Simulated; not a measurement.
# Ni2P2Yb, PBE: a self-consistent calculation at fixed positions

Program: an electronic-structure code (development build), plane waves with its own PAW datasets. The cell is a known structure type with other elements put in, then strained and with its atoms displaced. It was generated, and needn't be a real material.

## Input

Lengths are in Å, energies in eV and positions fractional. Keys for the starting density, mixing and convergence are left out.

```yaml
crystal:
  lattice:
    - [-0.023618, 3.982535, -0.015024]
    - [3.925526, -0.023618, -0.034204]
    - [1.99267, 1.997781, -4.829831]
  atoms:
    - { symbol: Ni, position: [0.769549, 0.250955, 0.507507] }
    - { symbol: Ni, position: [0.221905, 0.726554, 0.476872] }
    - { symbol: P, position: [0.411759, 0.465067, 0.186362] }
    - { symbol: P, position: [0.614705, 0.653572, 0.684196] }
    - { symbol: Yb, position: [0.070392, 0.039561, 0.98352] }
kpoints:
  mp_grid: { grid: [5, 5, 4], shift: [0.0, 0.0, 0.5] }
magnetization:
  spin_polarized: false
scf:
  occupations: { method: fermi_dirac }
  lower_state_search: "off"
hamiltonian:
  pseudopotentials: { kind: paw }
  xc: pbe
basis:
  ecutwfc: 420
```

## Result

- Free energy: -26989.6591 eV per cell, -5397.9318 eV per atom (its zero depends on the PAW datasets)
- Energy extrapolated to zero smearing: -26989.5829 eV per cell
- Valence electrons: 70
- k-points at the start of the run: 50
- Spin: not polarised

Electrons near each atom are the smooth valence density's integral over a sphere (radii in Å: Ni 1.38, P 1.39, Yb 1.40). The spheres may overlap, only waves up to 11 Å⁻¹ are summed, and the values aren't ionic charges.

| Atom | Electrons |
|---|---|
| Ni 1 | 18.07 |
| Ni 2 | 18.12 |
| P 3 | 4.81 |
| P 4 | 5.21 |
| Yb 5 | 22.12 |

Long-wave Fourier components of the smooth valence density, as its integral over the cell times exp(-iG·r), in electrons:

| h k l | d, Å | Re | Im |
|---|---|---|---|
| 0 0 1 | 4.805 | -11.7 | 0.52 |
| 1 0 1 | 3.689 | 7.18 | -7.62 |
| 1 0 0 | 3.669 | 16.9 | -7.41 |
| 0 1 1 | 3.656 | 20.4 | -2.11 |
| 0 1 0 | 3.611 | 11.5 | -3.15 |
| 1 -1 0 | 2.812 | -7.96 | -1.00 |
| 1 1 1 | 2.779 | -8.86 | -12.5 |
| 1 0 2 | 2.505 | 23.7 | -1.17 |
| 0 1 2 | 2.503 | 9.66 | -0.92 |
| 1 0 -1 | 2.486 | 12.2 | -8.08 |
| 0 1 -1 | 2.461 | 13.7 | -5.75 |
| 1 -1 -1 | 2.435 | 37.6 | -6.43 |
| 1 1 2 | 2.424 | 33.5 | -2.54 |
| 1 -1 1 | 2.420 | 37.9 | -1.13 |

This state isn't known to be the ground state.
